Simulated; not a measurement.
# Be18O17, r2SCAN: a self-consistent calculation at fixed positions

Program: an electronic-structure code (development build), plane waves with its own PAW datasets. The cell is a crystal's, with a point defect. It was generated, and needn't be a real material.

## Input

Lengths are in Å, energies in eV and positions fractional. Keys for the starting density, mixing and convergence are left out.

```yaml
crystal:
  lattice:
    - [8.20118372, 0.0, 0.0]
    - [-4.10059186, 7.10243345, 0.0]
    - [0.0, 0.0, 4.41497057]
  atoms:
    - { symbol: Be, position: [0.111111111, 0.888888889, 0.0] }
    - { symbol: Be, position: [0.111111111, 0.222222222, 0.0] }
    - { symbol: Be, position: [0.111111111, 0.555555556, 0.0], spin: 1.06 }
    - { symbol: Be, position: [0.444444444, 0.888888889, 0.0] }
    - { symbol: Be, position: [0.444444444, 0.222222222, 0.0] }
    - { symbol: Be, position: [0.444444444, 0.555555556, 0.0] }
    - { symbol: Be, position: [0.777777778, 0.888888889, 0.0] }
    - { symbol: Be, position: [0.777777778, 0.222222222, 0.0], spin: -1.06 }
    - { symbol: Be, position: [0.777777778, 0.555555556, 0.0], spin: -1.06 }
    - { symbol: Be, position: [0.222222222, 0.777777778, 0.5] }
    - { symbol: Be, position: [0.222222222, 0.111111111, 0.5] }
    - { symbol: Be, position: [0.222222222, 0.444444444, 0.5] }
    - { symbol: Be, position: [0.555555556, 0.777777778, 0.5] }
    - { symbol: Be, position: [0.555555556, 0.111111111, 0.5] }
    - { symbol: Be, position: [0.555555556, 0.444444444, 0.5] }
    - { symbol: Be, position: [0.888888889, 0.777777778, 0.5] }
    - { symbol: Be, position: [0.888888889, 0.111111111, 0.5] }
    - { symbol: Be, position: [0.888888889, 0.444444444, 0.5], spin: -1.06 }
    - { symbol: O, position: [0.111111111, 0.888888889, 0.379] }
    - { symbol: O, position: [0.111111111, 0.222222222, 0.379] }
    - { symbol: O, position: [0.111111111, 0.555555556, 0.379] }
    - { symbol: O, position: [0.444444444, 0.888888889, 0.379] }
    - { symbol: O, position: [0.444444444, 0.222222222, 0.379] }
    - { symbol: O, position: [0.444444444, 0.555555556, 0.379] }
    - { symbol: O, position: [0.777777778, 0.888888889, 0.379] }
    - { symbol: O, position: [0.777777778, 0.222222222, 0.379] }
    - { symbol: O, position: [0.777777778, 0.555555556, 0.379] }
    - { symbol: O, position: [0.222222222, 0.777777778, 0.879] }
    - { symbol: O, position: [0.222222222, 0.111111111, 0.879] }
    - { symbol: O, position: [0.222222222, 0.444444444, 0.879] }
    - { symbol: O, position: [0.555555556, 0.777777778, 0.879] }
    - { symbol: O, position: [0.555555556, 0.111111111, 0.879] }
    - { symbol: O, position: [0.555555556, 0.444444444, 0.879] }
    - { symbol: O, position: [0.888888889, 0.777777778, 0.879] }
    - { symbol: O, position: [0.888888889, 0.111111111, 0.879] }
kpoints:
  mp_grid: { grid: [3, 3, 4], shift: [0.0, 0.0, 0.5] }
magnetization:
  spin_polarized: true
scf:
  occupations: { method: fermi_dirac }
  lower_state_search: "off"
hamiltonian:
  pseudopotentials: { kind: paw }
  xc: r2scan
basis:
  ecutwfc: 500
total_charge: 1
```

## Result

- Free energy: -11408.1461 eV per cell, -325.9470 eV per atom (its zero depends on the PAW datasets)
- Valence electrons: 137
- Spin: collinear
- Total spin moment of the cell: about -1.0 μB

Electrons near each atom are the smooth valence density's integral over a sphere (radii in Å: Be 1.31, O 0.95). The spheres may overlap, only waves up to 11 Å⁻¹ are summed, and the values aren't ionic charges. The spin moments are the program's own, from other spheres that don't overlap.

| Atom | Electrons | Spin moment, μB |
|---|---|---|
| Be 1 | 4.13 | 0.00 |
| Be 2 | 4.13 | 0.00 |
| Be 3 | 3.39 | -0.03 |
| Be 4 | 4.11 | 0.00 |
| Be 5 | 4.13 | 0.00 |
| Be 6 | 4.11 | 0.00 |
| Be 7 | 4.11 | 0.00 |
| Be 8 | 3.39 | -0.03 |
| Be 9 | 3.39 | -0.03 |
| Be 10 | 4.13 | 0.00 |
| Be 11 | 4.12 | 0.00 |
| Be 12 | 4.13 | 0.00 |
| Be 13 | 4.13 | 0.00 |
| Be 14 | 4.13 | 0.00 |
| Be 15 | 4.13 | 0.00 |
| Be 16 | 4.13 | 0.00 |
| Be 17 | 4.13 | 0.00 |
| Be 18 | 3.42 | -0.03 |
| O 19 | 5.94 | 0.00 |
| O 20 | 5.94 | 0.00 |
| O 21 | 5.91 | -0.03 |
| O 22 | 5.94 | 0.00 |
| O 23 | 5.94 | 0.00 |
| O 24 | 5.94 | 0.00 |
| O 25 | 5.94 | 0.00 |
| O 26 | 5.92 | -0.03 |
| O 27 | 5.92 | -0.03 |
| O 28 | 5.92 | -0.02 |
| O 29 | 5.94 | 0.00 |
| O 30 | 5.92 | -0.02 |
| O 31 | 5.94 | 0.00 |
| O 32 | 5.92 | -0.02 |
| O 33 | 5.92 | -0.02 |
| O 34 | 5.92 | -0.02 |
| O 35 | 5.92 | -0.02 |

Long-wave Fourier components of the smooth valence density, as its integral over the cell times exp(-iG·r), in electrons:

| h k l | d, Å | Re | Im |
|---|---|---|---|
| 0 1 0 | 7.102 | 5.59 | 2.02 |
| 1 -1 0 | 7.102 | 5.59 | 2.02 |
| 1 0 0 | 7.102 | -4.54 | -3.83 |
| 0 0 1 | 4.415 | -3.99 | -3.78 |
| 1 -2 0 | 4.101 | -5.28 | 0.00 |
| 1 1 0 | 4.101 | 2.64 | 4.57 |
| 2 -1 0 | 4.101 | 2.64 | 4.57 |
| 0 1 1 | 3.750 | 2.27 | 4.58 |
| 0 1 -1 | 3.750 | 4.70 | -2.03 |
| 1 -1 1 | 3.750 | 2.27 | 4.58 |
| 1 -1 -1 | 3.750 | 4.70 | -2.03 |
| 1 0 1 | 3.750 | -0.59 | -5.08 |
| 1 0 -1 | 3.750 | -5.10 | 0.33 |
| 0 2 0 | 3.551 | -3.98 | -3.17 |

This state isn't known to be the ground state.
